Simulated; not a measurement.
# BPr, r2SCAN: a self-consistent calculation at fixed positions

Program: an electronic-structure code (development build), plane waves with its own PAW datasets. The cell is a crystal's, with a point defect. It was generated, and needn't be a real material.

## Input

Lengths are in Å, energies in eV and positions fractional. Keys for the starting density, mixing and convergence are left out.

```yaml
crystal:
  lattice:
    - [1.704262, 2.939049, -0.002886]
    - [-1.699062, 2.936047, 0.003507]
    - [-0.007355, 0.000412, 3.91084]
  atoms:
    - { symbol: B, position: [0.188698, 0.376267, 0.444052] }
    - { symbol: Pr, position: [0.980937, 0.993901, 0.981204] }
kpoints:
  mp_grid: { grid: [6, 6, 5], shift: [0.0, 0.0, 0.5] }
magnetization:
  spin_polarized: false
scf:
  occupations: { method: fermi_dirac, width: 0.1426 }
  lower_state_search: standard
hamiltonian:
  pseudopotentials: { kind: paw }
  xc: r2scan
basis:
  ecutwfc: 500
```

## Result

- Free energy: -7103.0691 eV per cell, -3551.5346 eV per atom (its zero depends on the PAW datasets)
- Energy extrapolated to zero smearing: -7102.8433 eV per cell
- Valence electrons: 16
- k-points at the start of the run: 92
- Spin: not polarised

Electrons near each atom are the smooth valence density's integral over a sphere (radii in Å: B 1.15, Pr 1.40). The spheres may overlap, only waves up to 11 Å⁻¹ are summed, and the values aren't ionic charges.

| Atom | Electrons |
|---|---|
| B 1 | 2.48 |
| Pr 2 | 10.56 |

Long-wave Fourier components of the smooth valence density, as its integral over the cell times exp(-iG·r), in electrons:

| h k l | d, Å | Re | Im |
|---|---|---|---|
| 0 0 1 | 3.911 | 5.72 | 0.19 |
| 1 0 0 | 2.947 | 5.93 | -0.69 |
| 0 1 0 | 2.943 | 4.41 | -0.79 |
| 1 1 0 | 2.938 | 4.05 | 1.40 |
| 1 0 -1 | 2.357 | 3.61 | 0.73 |
| 0 1 1 | 2.355 | 3.90 | 1.17 |
| 1 0 1 | 2.350 | 3.01 | 1.34 |
| 1 1 1 | 2.349 | 4.17 | 1.07 |
| 1 1 -1 | 2.349 | 4.13 | -0.28 |
| 0 1 -1 | 2.348 | 4.25 | -0.09 |
| 0 0 2 | 1.955 | 2.31 | 0.66 |
| 1 -1 0 | 1.702 | 1.33 | 0.30 |
| 2 1 0 | 1.699 | 1.18 | 0.53 |
| 1 2 0 | 1.696 | 1.32 | 0.29 |

This state isn't known to be the ground state.
